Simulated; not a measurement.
# Sn3Pt2, r2SCAN: a self-consistent calculation at fixed positions

Program: an electronic-structure code (development build), plane waves with its own PAW datasets. The cell is a crystal's, with a point defect. It was generated, and needn't be a real material.

## Input

Lengths are in Å, energies in eV and positions fractional. Keys for the starting density, mixing and convergence are left out.

```yaml
crystal:
  lattice:
    - [-3.010005, 6.383003, 3.155774]
    - [3.160866, 0.036327, 3.23398]
    - [3.155187, 3.243088, 0.042007]
  atoms:
    - { symbol: Sn, position: [0.624767, 0.888877, 0.248659] }
    - { symbol: Sn, position: [0.370803, 0.129385, 0.73301] }
    - { symbol: Sn, position: [0.894528, 0.622691, 0.702165] }
    - { symbol: Pt, position: [0.020024, 0.018513, 0.967488] }
    - { symbol: Pt, position: [0.496477, 0.485254, 0.989017] }
kpoints:
  mp_grid: { grid: [3, 5, 5], shift: [0.5, 0.5, 0.5] }
magnetization:
  spin_polarized: false
scf:
  occupations: { method: fermi_dirac }
  lower_state_search: "off"
hamiltonian:
  pseudopotentials: { kind: paw }
  xc: r2scan
basis:
  ecutwfc: 500
```

## Result

- Free energy: -43190.8592 eV per cell, -8638.1718 eV per atom (its zero depends on the PAW datasets)
- Energy extrapolated to zero smearing: -43190.8290 eV per cell
- Valence electrons: 78
- k-points at the start of the run: 38
- Spin: not polarised

Electrons near each atom are the smooth valence density's integral over a sphere (radii in Å: Sn 1.40, Pt 1.40). The spheres may overlap, only waves up to 11 Å⁻¹ are summed, and the values aren't ionic charges.

| Atom | Electrons |
|---|---|
| Sn 1 | 12.29 |
| Sn 2 | 12.33 |
| Sn 3 | 12.17 |
| Pt 4 | 17.03 |
| Pt 5 | 17.11 |

Long-wave Fourier components of the smooth valence density, as its integral over the cell times exp(-iG·r), in electrons:

| h k l | d, Å | Re | Im |
|---|---|---|---|
| 1 0 0 | 7.213 | -7.66 | 4.93 |
| 1 0 1 | 3.871 | 6.61 | 6.43 |
| 0 1 0 | 3.863 | 7.15 | 3.19 |
| 0 1 1 | 3.828 | 8.32 | -9.60 |
| 1 1 1 | 3.724 | 29.1 | -7.43 |
| 1 -1 0 | 3.667 | 23.9 | -10.3 |
| 0 0 1 | 3.658 | 21.5 | 12.4 |
| 2 0 0 | 3.606 | 26.7 | 6.36 |
| 2 0 1 | 3.208 | -2.61 | -1.21 |
| 1 1 0 | 3.193 | -2.98 | 0.20 |
| 1 -1 -1 | 3.119 | -2.20 | -0.65 |
| 2 1 1 | 2.956 | -6.34 | -9.50 |
| 2 -1 0 | 2.885 | -7.15 | -8.48 |
| 1 0 -1 | 2.873 | -8.39 | -9.61 |

This state isn't known to be the ground state.
